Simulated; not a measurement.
# Sb2In2, PBE: a self-consistent calculation at fixed positions

Program: an electronic-structure code (development build), plane waves with its own PAW datasets. The cell matches entry 1525500 of the Crystallography Open Database, at 1.037 times its volume per atom.

## Input

Lengths are in Å, energies in eV and positions fractional. Keys for the starting density, mixing and convergence are left out.

```yaml
crystal:
  lattice:
    - [5.782281, 0.0, 0.0]
    - [0.0, 5.422913, 0.0]
    - [0.0, 0.0, 3.100687]
  atoms:
    - { symbol: Sb, position: [0.0, 0.5, 0.165] }
    - { symbol: Sb, position: [0.5, 0.0, 0.835] }
    - { symbol: In, position: [0.0, 0.0, 0.0] }
    - { symbol: In, position: [0.5, 0.5, 0.0] }
kpoints:
  mp_grid: { grid: [3, 4, 6], shift: [0.5, 0.5, 0.5] }
magnetization:
  spin_polarized: false
scf:
  occupations: { method: fermi_dirac }
  lower_state_search: "off"
hamiltonian:
  pseudopotentials: { kind: paw }
  xc: pbe
basis:
  ecutwfc: 420
```

## Result

- Free energy: -24163.5912 eV per cell, -6040.8978 eV per atom (its zero depends on the PAW datasets)
- Energy extrapolated to zero smearing: -24163.5448 eV per cell
- Valence electrons: 56
- k-points at the start of the run: 12
- Spin: not polarised

Electrons near each atom are the smooth valence density's integral over a sphere (radii in Å: Sb 1.40, In 1.40). The spheres may overlap, only waves up to 11 Å⁻¹ are summed, and the values aren't ionic charges.

| Atom | Electrons |
|---|---|
| Sb 1 | 13.21 |
| Sb 2 | 13.21 |
| In 3 | 11.57 |
| In 4 | 11.57 |

Long-wave Fourier components of the smooth valence density, as its integral over the cell times exp(-iG·r), in electrons:

| h k l | d, Å | Re | Im |
|---|---|---|---|
| 1 1 0 | 3.955 | -3.11 | 0.00 |
| 1 -1 0 | 3.955 | -3.11 | 0.00 |
| 0 0 1 | 3.101 | 24.8 | 0.00 |
| 2 0 0 | 2.891 | 31.7 | 0.00 |
| 1 0 1 | 2.733 | 0.00 | -14.1 |
| 1 0 -1 | 2.733 | 0.00 | 14.1 |
| 0 2 0 | 2.712 | 29.9 | 0.00 |
| 0 1 1 | 2.692 | 0.00 | 13.9 |
| 0 1 -1 | 2.692 | 0.00 | -13.9 |
| 1 1 1 | 2.440 | 4.82 | 0.00 |
| 1 1 -1 | 2.440 | 4.82 | 0.00 |
| 1 -1 1 | 2.440 | 4.82 | 0.00 |
| 1 -1 -1 | 2.440 | 4.82 | 0.00 |
| 2 0 1 | 2.115 | 16.6 | 0.00 |

This state isn't known to be the ground state.
